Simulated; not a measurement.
# H4PtNa2NBiCa3, revPBE: a self-consistent calculation at fixed positions

Program: an electronic-structure code (development build), plane waves with its own PAW datasets. The cell is a stack of two films. It was generated, and needn't be a real material.

## Input

Lengths are in Å, energies in eV and positions fractional. Keys for the starting density, mixing and convergence are left out.

```yaml
crystal:
  lattice:
    - [4.867775, -0.00986, -0.024929]
    - [-0.216176, -4.844921, -0.034684]
    - [-0.044774, 0.064513, 8.889417]
  atoms:
    - { symbol: H, position: [0.60064, 0.800945, 0.091173] }
    - { symbol: H, position: [0.883388, 0.513323, 0.334184] }
    - { symbol: H, position: [0.101244, 0.30515, 0.15209] }
    - { symbol: H, position: [0.314284, 0.091487, 0.331794] }
    - { symbol: Pt, position: [0.103486, 0.31943, 0.336131] }
    - { symbol: Na, position: [0.616758, 0.304771, 0.126802] }
    - { symbol: Na, position: [0.106489, 0.808204, 0.121987] }
    - { symbol: "N", position: [0.632004, 0.640116, 0.59308] }
    - { symbol: Bi, position: [0.150358, 0.138119, 0.85195] }
    - { symbol: Ca, position: [0.141657, 0.638833, 0.58976] }
    - { symbol: Ca, position: [0.633024, 0.632724, 0.853445] }
    - { symbol: Ca, position: [0.642885, 0.128407, 0.594689] }
kpoints:
  mp_grid: { grid: [4, 4, 2], shift: [0.0, 0.0, 0.0] }
magnetization:
  spin_polarized: false
scf:
  occupations: { method: fermi_dirac }
  lower_state_search: "off"
hamiltonian:
  pseudopotentials: { kind: paw }
  xc: revpbe
basis:
  ecutwfc: 420
```

## Result

- Free energy: -33829.1374 eV per cell, -2819.0948 eV per atom (its zero depends on the PAW datasets)
- Energy extrapolated to zero smearing: -33829.0913 eV per cell
- Valence electrons: 90
- k-points at the start of the run: 20
- Spin: not polarised

Electrons near each atom are the smooth valence density's integral over a sphere (radii in Å: H 0.66, Pt 1.40, Na 1.40, N 1.02, Bi 1.40, Ca 1.40). The spheres may overlap, only waves up to 11 Å⁻¹ are summed, and the values aren't ionic charges.

| Atom | Electrons |
|---|---|
| H 1 | 0.64 |
| H 2 | 0.86 |
| H 3 | 0.68 |
| H 4 | 0.79 |
| Pt 5 | 17.53 |
| Na 6 | 8.29 |
| Na 7 | 8.32 |
| N 8 | 4.69 |
| Bi 9 | 13.00 |
| Ca 10 | 8.60 |
| Ca 11 | 8.57 |
| Ca 12 | 8.52 |

Long-wave Fourier components of the smooth valence density, as its integral over the cell times exp(-iG·r), in electrons:

| h k l | d, Å | Re | Im |
|---|---|---|---|
| 0 0 1 | 8.888 | -1.80 | 1.47 |
| 1 0 0 | 4.863 | 10.8 | -8.98 |
| 0 1 0 | 4.845 | -6.41 | -12.9 |
| 0 0 2 | 4.444 | -5.00 | -2.63 |
| 1 0 -1 | 4.286 | 3.80 | 10.6 |
| 0 1 -1 | 4.280 | 17.9 | -3.45 |
| 1 0 1 | 4.247 | -8.85 | -10.3 |
| 0 1 1 | 4.228 | -4.13 | 7.87 |
| 1 -1 0 | 3.508 | 4.87 | -0.77 |
| 1 1 0 | 3.361 | -2.40 | -7.05 |
| 0 1 -2 | 3.299 | -13.6 | 9.70 |
| 1 0 -2 | 3.298 | -18.0 | -6.57 |
| 1 -1 1 | 3.266 | 12.3 | -5.92 |
| 1 0 2 | 3.263 | 6.13 | 16.8 |

This state isn't known to be the ground state.
